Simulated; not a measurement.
# Th8Ag4, r2SCAN: a self-consistent calculation at fixed positions

Program: an electronic-structure code (development build), plane waves with its own PAW datasets. The cell is strained, with displaced atoms. It was generated, and needn't be a real material.

## Input

Lengths are in Å, energies in eV and positions fractional. Keys for the starting density, mixing and convergence are left out.

```yaml
crystal:
  lattice:
    - [-0.013567, 7.5024, 5.781696]
    - [3.757846, -3.772875, 2.910191]
    - [3.7332, 3.753768, -2.902996]
  atoms:
    - { symbol: Th, position: [0.32547, 0.839442, 0.505545] }
    - { symbol: Th, position: [0.826031, 0.347786, 0.979899] }
    - { symbol: Th, position: [0.095086, 0.218606, 0.409773] }
    - { symbol: Th, position: [0.588758, 0.74286, 0.89091] }
    - { symbol: Th, position: [0.175938, 0.647441, 1.0e-05] }
    - { symbol: Th, position: [0.656733, 0.21273, 0.546999] }
    - { symbol: Th, position: [0.402269, 0.23313, 0.062148] }
    - { symbol: Th, position: [0.91677, 0.720711, 0.579552] }
    - { symbol: Ag, position: [0.167882, 0.162966, 0.861018] }
    - { symbol: Ag, position: [0.644775, 0.669883, 0.375564] }
    - { symbol: Ag, position: [0.387609, 0.366163, 0.649637] }
    - { symbol: Ag, position: [0.88019, 0.839142, 0.076518] }
kpoints:
  mp_grid: { grid: [2, 3, 3], shift: [0.0, 0.0, 0.0] }
magnetization:
  spin_polarized: false
scf:
  occupations: { method: fermi_dirac }
  lower_state_search: "off"
hamiltonian:
  pseudopotentials: { kind: paw }
  xc: r2scan
basis:
  ecutwfc: 500
```

## Result

- Free energy: -136369.8198 eV per cell, -11364.1516 eV per atom (its zero depends on the PAW datasets)
- Energy extrapolated to zero smearing: -136369.5939 eV per cell
- Valence electrons: 172
- k-points at the start of the run: 10
- Spin: not polarised

Electrons near each atom are the smooth valence density's integral over a sphere (radii in Å: Th 1.40, Ag 1.40). The spheres may overlap, only waves up to 11 Å⁻¹ are summed, and the values aren't ionic charges.

| Atom | Electrons |
|---|---|
| Th 1 | 8.58 |
| Th 2 | 8.60 |
| Th 3 | 8.57 |
| Th 4 | 8.61 |
| Th 5 | 8.61 |
| Th 6 | 8.64 |
| Th 7 | 8.70 |
| Th 8 | 8.61 |
| Ag 9 | 18.56 |
| Ag 10 | 18.30 |
| Ag 11 | 18.56 |
| Ag 12 | 18.33 |

Long-wave Fourier components of the smooth valence density, as the integral over the cell of the density times exp(-iG·r), in electrons:

| h k l | d, Å | Re | Im |
|---|---|---|---|
| 1 0 0 | 9.162 | -3.54 | -2.63 |
| 0 1 0 | 5.822 | -4.63 | 0.92 |
| 0 0 1 | 5.795 | 4.01 | 12.5 |
| 1 -1 0 | 5.319 | 50.4 | -9.98 |
| 1 0 1 | 5.292 | 44.9 | -7.62 |
| 1 -1 1 | 4.606 | 5.54 | 2.50 |
| 0 1 -1 | 4.599 | -13.0 | 2.06 |
| 1 1 0 | 4.589 | -17.3 | 0.10 |
| 2 0 0 | 4.581 | -12.1 | 1.64 |
| 1 0 -1 | 4.580 | -0.15 | 2.78 |
| 2 -1 0 | 3.922 | -0.40 | -4.40 |
| 2 0 1 | 3.908 | -9.11 | 6.33 |
| 2 -1 1 | 3.757 | 35.9 | -7.65 |
| 1 1 -1 | 3.747 | 0.20 | 6.20 |

This state isn't known to be the ground state.
